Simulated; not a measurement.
# Fe2VSi, PBE0: a self-consistent calculation at fixed positions

Program: an electronic-structure code (development build), plane waves with its own PAW datasets. The cell is a known structure type with other elements put in, at an estimated volume. It was generated, and needn't be a real material.

## Input

Lengths are in Å, energies in eV and positions fractional. Keys for the starting density, mixing and convergence are left out.

```yaml
crystal:
  lattice:
    - [0.0, 2.90037602, 2.90037602]
    - [2.90037602, 0.0, 2.90037602]
    - [2.90037602, 2.90037602, 0.0]
  atoms:
    - { symbol: Fe, position: [0.25, 0.25, 0.25], spin: 4.0 }
    - { symbol: Fe, position: [0.75, 0.75, 0.75], spin: 4.0 }
    - { symbol: V, position: [0.5, 0.5, 0.5], spin: 2.0 }
    - { symbol: Si, position: [0.0, 0.0, 0.0] }
kpoints:
  mp_grid: { grid: [5, 5, 5], shift: [0, 0, 0] }
magnetization:
  spin_polarized: true
scf:
  occupations: { method: fermi_dirac }
hamiltonian:
  pseudopotentials: { kind: paw }
  xc: pbe0
basis:
  ecutwfc: 420
```

## Result

- Free energy: -12506.8300 eV per cell, -3126.7075 eV per atom (its zero depends on the PAW datasets)
- Energy extrapolated to zero smearing: -12506.8217 eV per cell
- Valence electrons: 49
- k-points at the start of the run: 10
- Spin: collinear
- Total spin moment of the cell: about 3.4 μB

Electrons near each atom are the smooth valence density's integral over a sphere (radii in Å: Fe 1.40, V 1.40, Si 1.40). The spheres may overlap, only waves up to 11 Å⁻¹ are summed, and the values aren't ionic charges. The spin moments are the program's own, from other spheres that don't overlap.

| Atom | Electrons | Spin moment, μB |
|---|---|---|
| Fe 1 | 15.99 | 2.72 |
| Fe 2 | 15.99 | 2.72 |
| V 3 | 12.47 | -1.56 |
| Si 4 | 3.75 | -0.01 |

Long-wave Fourier components of the smooth valence density, as its integral over the cell times exp(-iG·r), in electrons:

| h k l | d, Å | Re | Im |
|---|---|---|---|
| 0 0 1 | 3.349 | -7.53 | 0.00 |
| 0 1 0 | 3.349 | -7.53 | 0.00 |
| 1 0 0 | 3.349 | -7.53 | 0.00 |
| 1 1 1 | 3.349 | -7.53 | 0.00 |
| 0 1 1 | 2.900 | -13.4 | 0.00 |
| 1 0 1 | 2.900 | -13.4 | 0.00 |
| 1 1 0 | 2.900 | -13.4 | 0.00 |
| 0 1 -1 | 2.051 | 22.9 | 0.00 |
| 1 0 -1 | 2.051 | 23.0 | 0.00 |
| 1 1 2 | 2.051 | 23.0 | 0.00 |
| 1 2 1 | 2.051 | 23.0 | 0.00 |
| 1 -1 0 | 2.051 | 23.0 | 0.00 |
| 2 1 1 | 2.051 | 23.1 | 0.00 |
| 0 1 2 | 1.749 | -4.90 | 0.00 |

This state isn't known to be the ground state.
